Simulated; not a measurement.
# CrSnLi2S4, r2SCAN +U: a self-consistent calculation at fixed positions

Program: an electronic-structure code (development build), plane waves with its own PAW datasets. The cell is a known structure type with other elements put in, at an estimated volume. It was generated, and needn't be a real material.

## Input

Lengths are in Å, energies in eV and positions fractional. Keys for the starting density, mixing and convergence are left out.

```yaml
crystal:
  lattice:
    - [4.40816332, 4.47417696, 0.0]
    - [4.40816332, -4.47417696, 0.0]
    - [4.41490756, 0.0, -4.44118841]
  atoms:
    - { symbol: Cr, position: [0.0054, 0.9946, 0.5], spin: -2.0 }
    - { symbol: Sn, position: [0.25505, 0.74495, 0.0] }
    - { symbol: Li, position: [0.7966, 0.2034, 0.0] }
    - { symbol: Li, position: [0.5373, 0.4627, 0.5] }
    - { symbol: S, position: [0.6156, 0.8502, 0.9741] }
    - { symbol: S, position: [0.1498, 0.3844, 0.0259] }
    - { symbol: S, position: [0.3335, 0.0803, 0.5618] }
    - { symbol: S, position: [0.9197, 0.6665, 0.4382] }
kpoints:
  mp_grid: { grid: [4, 4, 4], shift: [0.5, 0.5, 0.0] }
magnetization:
  spin_polarized: true
scf:
  occupations: { method: fermi_dirac }
  lower_state_search: "off"
hamiltonian:
  pseudopotentials: { kind: paw }
  xc: r2scan
  hubbard:
    projectors: all-electron-ortho-atomic
    sites: [{ species: Cr, l: d, u: 3.77, j: 0.48 }]
basis:
  ecutwfc: 500
```

## Result

- Free energy: -13460.3987 eV per cell, -1682.5498 eV per atom (its zero depends on the PAW datasets)
- Valence electrons: 58
- Spin: collinear
- Total spin moment of the cell: about -4.0 μB

Electrons near each atom are the smooth valence density's integral over a sphere (radii in Å: Cr 1.40, Sn 1.40, Li 1.40, S 1.32). The spheres may overlap, only waves up to 11 Å⁻¹ are summed, and the values aren't ionic charges. The spin moments are the program's own, from other spheres that don't overlap.

| Atom | Electrons | Spin moment, μB |
|---|---|---|
| Cr 1 | 13.15 | -3.37 |
| Sn 2 | 12.78 | -0.01 |
| Li 3 | 2.38 | 0.00 |
| Li 4 | 2.60 | -0.01 |
| S 5 | 5.53 | 0.01 |
| S 6 | 5.53 | 0.01 |
| S 7 | 5.53 | 0.01 |
| S 8 | 5.53 | 0.01 |

Eigenvalues of the Hubbard occupation matrices (spin up; spin down):

- Cr 1 3d: 0.04 0.04 0.07 0.07 0.16; 0.29 0.98 0.98 0.99 0.99

Long-wave Fourier components of the smooth valence density, as its integral over the cell times exp(-iG·r), in electrons:

| h k l | d, Å | Re | Im |
|---|---|---|---|
| 1 0 1 | 5.131 | -10.3 | -11.5 |
| 0 1 1 | 5.131 | -10.3 | 11.5 |
| 0 1 0 | 5.125 | 10.8 | 11.2 |
| 1 0 0 | 5.125 | 10.8 | -11.2 |
| 1 -1 0 | 4.474 | 1.63 | 0.07 |
| 0 0 1 | 4.441 | -0.47 | 0.00 |
| 1 1 1 | 4.408 | -0.52 | 0.00 |
| 1 -1 1 | 3.152 | -20.5 | 14.2 |
| 1 -1 -1 | 3.152 | -20.5 | 14.2 |
| 0 2 1 | 3.140 | -21.8 | 8.07 |
| 2 0 1 | 3.140 | -21.8 | -8.07 |
| 1 1 2 | 3.131 | 11.1 | 0.00 |
| 1 1 0 | 3.126 | 11.1 | 0.00 |
| 1 -2 -1 | 2.693 | -7.61 | 4.62 |

This state isn't known to be the ground state.
